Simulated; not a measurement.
# Y3Ag3Mg3, a composed functional: a self-consistent calculation at fixed positions

Program: an electronic-structure code (development build), plane waves with its own PAW datasets. The cell is a slab in vacuum. It was generated, and needn't be a real material.

## Input

Lengths are in Å, energies in eV and positions fractional. Keys for the starting density, mixing and convergence are left out.

```yaml
crystal:
  lattice:
    - [7.577729, 0.0, 0.0]
    - [-0.087092, 4.234641, 0.0]
    - [0.0, 0.0, 22.02168333]
  atoms:
    - { symbol: "Y", position: [0.635883, 0.517154, 0.48785933] }
    - { symbol: "Y", position: [0.12375, 0.533722, 0.43585275] }
    - { symbol: "Y", position: [0.014015, 0.539279, 0.60583193] }
    - { symbol: Ag, position: [0.439478, 0.000197, 0.40663151] }
    - { symbol: Ag, position: [0.906053, 0.981096, 0.51160397] }
    - { symbol: Ag, position: [0.438768, 0.474094, 0.61292838] }
    - { symbol: Mg, position: [0.833034, 0.035872, 0.38598321] }
    - { symbol: Mg, position: [0.318519, 0.006342, 0.53432852] }
    - { symbol: Mg, position: [0.688915, 0.976649, 0.61401679] }
kpoints:
  mp_grid: { grid: [3, 4, 1], shift: [0.5, 0.0, 0.0] }
magnetization:
  spin_polarized: false
scf:
  occupations: { method: gaussian, width: 0.0652 }
  lower_state_search: "off"
hamiltonian:
  pseudopotentials: { kind: paw }
  xc: { exchange: r2scan, correlation: pbesol }
efield:
  axis: 3
  dipole_correction: true
basis:
  ecutwfc: 500
```

## Result

- Free energy: -40218.9092 eV per cell, -4468.7677 eV per atom (its zero depends on the PAW datasets)
- Energy extrapolated to zero smearing: -40218.8988 eV per cell
- Valence electrons: 120
- k-points at the start of the run: 7
- Spin: not polarised

Electrons near each atom are the smooth valence density's integral over a sphere (radii in Å: Y 1.40, Ag 1.40, Mg 1.40). The spheres may overlap, only waves up to 11 Å⁻¹ are summed, and the values aren't ionic charges.

| Atom | Electrons |
|---|---|
| Y 1 | 8.75 |
| Y 2 | 8.72 |
| Y 3 | 8.71 |
| Ag 4 | 18.03 |
| Ag 5 | 18.24 |
| Ag 6 | 18.06 |
| Mg 7 | 8.81 |
| Mg 8 | 8.91 |
| Mg 9 | 8.89 |

Long-wave Fourier components of the smooth valence density, as the integral over the cell of the density times exp(-iG·r), in electrons:

| h k l | d, Å | Re | Im |
|---|---|---|---|
| 0 0 1 | 22.022 | -103 | 6.94 |
| 0 0 2 | 11.011 | 59.2 | -8.94 |
| 1 0 0 | 7.576 | -11.0 | 4.53 |
| 0 0 3 | 7.341 | -10.7 | 4.77 |
| 1 0 1 | 7.164 | 6.84 | -7.07 |
| 1 0 -1 | 7.164 | 7.11 | -0.90 |
| 1 0 2 | 6.241 | 3.90 | 6.40 |
| 1 0 -2 | 6.241 | 2.45 | -0.45 |
| 0 0 4 | 5.505 | -22.4 | 2.35 |
| 1 0 3 | 5.272 | -16.3 | -3.12 |
| 1 0 -3 | 5.272 | -12.8 | -2.67 |
| 1 0 4 | 4.454 | 24.4 | 0.00 |
| 1 0 -4 | 4.454 | 19.3 | 9.68 |
| 0 0 5 | 4.404 | 29.6 | -7.19 |

This state isn't known to be the ground state.
